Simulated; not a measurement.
# In8Yb2Ni2, LDA: a self-consistent calculation at fixed positions

Program: an electronic-structure code (development build), plane waves with its own PAW datasets. The cell matches entry 1538622 of the Crystallography Open Database, at 1.000 times its volume per atom.

## Input

Lengths are in Å, energies in eV and positions fractional. Keys for the starting density, mixing and convergence are left out.

```yaml
crystal:
  lattice:
    - [4.398769, 0.0, 0.0]
    - [2.199385, -8.304453, 0.0]
    - [0.0, 0.0, -7.279273]
  atoms:
    - { symbol: In, position: [0.5, 0.0, 0.0] }
    - { symbol: In, position: [0.5, 0.0, 0.5] }
    - { symbol: In, position: [0.92806, 0.14388, 0.75] }
    - { symbol: In, position: [0.07194, 0.85612, 0.25] }
    - { symbol: Yb, position: [0.12458, 0.75084, 0.75] }
    - { symbol: Yb, position: [0.87542, 0.24916, 0.25] }
    - { symbol: In, position: [0.31304, 0.37392, 0.95156] }
    - { symbol: In, position: [0.68696, 0.62608, 0.45156] }
    - { symbol: In, position: [0.68696, 0.62608, 0.04844] }
    - { symbol: In, position: [0.31304, 0.37392, 0.54844] }
    - { symbol: Ni, position: [0.77398, 0.45204, 0.75] }
    - { symbol: Ni, position: [0.22602, 0.54796, 0.25] }
kpoints:
  mp_grid: { grid: [4, 2, 3], shift: [0.5, 0.5, 0.0] }
magnetization:
  spin_polarized: false
scf:
  occupations: { method: fermi_dirac }
  lower_state_search: "off"
hamiltonian:
  pseudopotentials: { kind: paw }
  xc: lda
basis:
  ecutwfc: 420
```

## Result

- Free energy: -82329.6515 eV per cell, -6860.8043 eV per atom (its zero depends on the PAW datasets)
- Energy extrapolated to zero smearing: -82329.5041 eV per cell
- Valence electrons: 188
- k-points at the start of the run: 8
- Spin: not polarised

Electrons near each atom are the smooth valence density's integral over a sphere (radii in Å: In 1.40, Yb 1.40, Ni 1.38). The spheres may overlap, only waves up to 11 Å⁻¹ are summed, and the values aren't ionic charges.

| Atom | Electrons |
|---|---|
| In 1 | 11.49 |
| In 2 | 11.49 |
| In 3 | 11.55 |
| In 4 | 11.55 |
| Yb 5 | 22.00 |
| Yb 6 | 22.00 |
| In 7 | 11.60 |
| In 8 | 11.60 |
| In 9 | 11.60 |
| In 10 | 11.60 |
| Ni 11 | 17.71 |
| Ni 12 | 17.71 |

Long-wave Fourier components of the smooth valence density, as its integral over the cell times exp(-iG·r), in electrons:

| h k l | d, Å | Re | Im |
|---|---|---|---|
| 0 1 0 | 8.305 | -27.7 | 0.00 |
| 0 1 1 | 5.474 | -5.95 | 0.00 |
| 0 1 -1 | 5.474 | 5.95 | 0.00 |
| 1 0 0 | 4.252 | 15.2 | 0.00 |
| 1 1 0 | 4.252 | 15.2 | 0.00 |
| 0 2 0 | 4.152 | 1.25 | 0.00 |
| 1 0 1 | 3.672 | -1.73 | 0.00 |
| 1 0 -1 | 3.672 | 1.73 | 0.00 |
| 1 1 1 | 3.672 | 1.71 | 0.00 |
| 1 1 -1 | 3.672 | -1.71 | 0.00 |
| 0 0 2 | 3.640 | -37.2 | 0.00 |
| 0 2 1 | 3.607 | -10.6 | 0.00 |
| 0 2 -1 | 3.607 | 10.6 | 0.00 |
| 1 -1 0 | 3.444 | -19.3 | 0.00 |

This state isn't known to be the ground state.
